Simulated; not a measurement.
# Zn12Au2Ag, PBEsol: a self-consistent calculation at fixed positions

Program: an electronic-structure code (development build), plane waves with its own PAW datasets. The cell is a known structure type with other elements put in, at an estimated volume. It was generated, and needn't be a real material.

## Input

Lengths are in Å, energies in eV and positions fractional. Keys for the starting density, mixing and convergence are left out.

```yaml
crystal:
  lattice:
    - [9.971701, 0.0, 0.0]
    - [-1.480055, 3.168331, 4.965784]
    - [-0.153027, -2.857294, 4.965784]
  atoms:
    - { symbol: Zn, position: [0.1305, 0.73, 0.2429] }
    - { symbol: Zn, position: [0.8695, 0.27, 0.7571] }
    - { symbol: Zn, position: [0.2028, 0.2856, 0.628] }
    - { symbol: Zn, position: [0.7972, 0.7144, 0.372] }
    - { symbol: Zn, position: [0.436, 0.7349, 0.2823] }
    - { symbol: Zn, position: [0.564, 0.2651, 0.7177] }
    - { symbol: Zn, position: [0.3712, 0.2704, 0.2008] }
    - { symbol: Zn, position: [0.6288, 0.7296, 0.7992] }
    - { symbol: Zn, position: [0.081, 0.258, 0.1814] }
    - { symbol: Zn, position: [0.919, 0.742, 0.8186] }
    - { symbol: Au, position: [0.2694, 0.5109, 0.2237] }
    - { symbol: Au, position: [0.7306, 0.4891, 0.7763] }
    - { symbol: Zn, position: [0.2775, 0.7342, 0.8237] }
    - { symbol: Zn, position: [0.7225, 0.2658, 0.1763] }
    - { symbol: Ag, position: [0.0, 0.0, 0.0] }
kpoints:
  mp_grid: { grid: [2, 4, 4], shift: [0.0, 0.0, 0.0] }
magnetization:
  spin_polarized: false
scf:
  occupations: { method: fermi_dirac }
  lower_state_search: "off"
hamiltonian:
  pseudopotentials: { kind: paw }
  xc: pbesol
basis:
  ecutwfc: 420
```

## Result

- Free energy: -72885.5813 eV per cell, -4859.0388 eV per atom (its zero depends on the PAW datasets)
- Energy extrapolated to zero smearing: -72885.4884 eV per cell
- Valence electrons: 201
- k-points at the start of the run: 20
- Spin: not polarised

Electrons near each atom are the smooth valence density's integral over a sphere (radii in Å: Zn 1.40, Au 1.40, Ag 1.40). The spheres may overlap, only waves up to 11 Å⁻¹ are summed, and the values aren't ionic charges.

| Atom | Electrons |
|---|---|
| Zn 1 | 11.70 |
| Zn 2 | 11.70 |
| Zn 3 | 11.64 |
| Zn 4 | 11.64 |
| Zn 5 | 11.84 |
| Zn 6 | 11.84 |
| Zn 7 | 11.77 |
| Zn 8 | 11.77 |
| Zn 9 | 11.68 |
| Zn 10 | 11.68 |
| Au 11 | 19.54 |
| Au 12 | 19.54 |
| Zn 13 | 11.66 |
| Zn 14 | 11.66 |
| Ag 15 | 18.68 |

Long-wave Fourier components of the smooth valence density, as its integral over the cell times exp(-iG·r), in electrons:

| h k l | d, Å | Re | Im |
|---|---|---|---|
| 1 0 0 | 9.625 | 15.3 | 0.00 |
| 0 1 0 | 5.223 | -30.5 | 0.00 |
| 1 -1 0 | 5.191 | 19.0 | 0.00 |
| 0 0 1 | 5.080 | 28.1 | 0.00 |
| 0 1 1 | 4.966 | 12.9 | 0.00 |
| 2 0 0 | 4.812 | -27.8 | 0.00 |
| 1 -1 -1 | 4.715 | -25.9 | 0.00 |
| 1 0 1 | 4.685 | -26.7 | 0.00 |
| 1 0 -1 | 4.322 | 59.2 | 0.00 |
| 1 1 1 | 4.163 | 57.2 | 0.00 |
| 1 1 0 | 4.159 | 19.9 | 0.00 |
| 2 -1 0 | 4.112 | 56.7 | 0.00 |
| 2 -1 -1 | 3.753 | 25.0 | 0.00 |
| 2 0 1 | 3.677 | 20.2 | 0.00 |

This state isn't known to be the ground state.
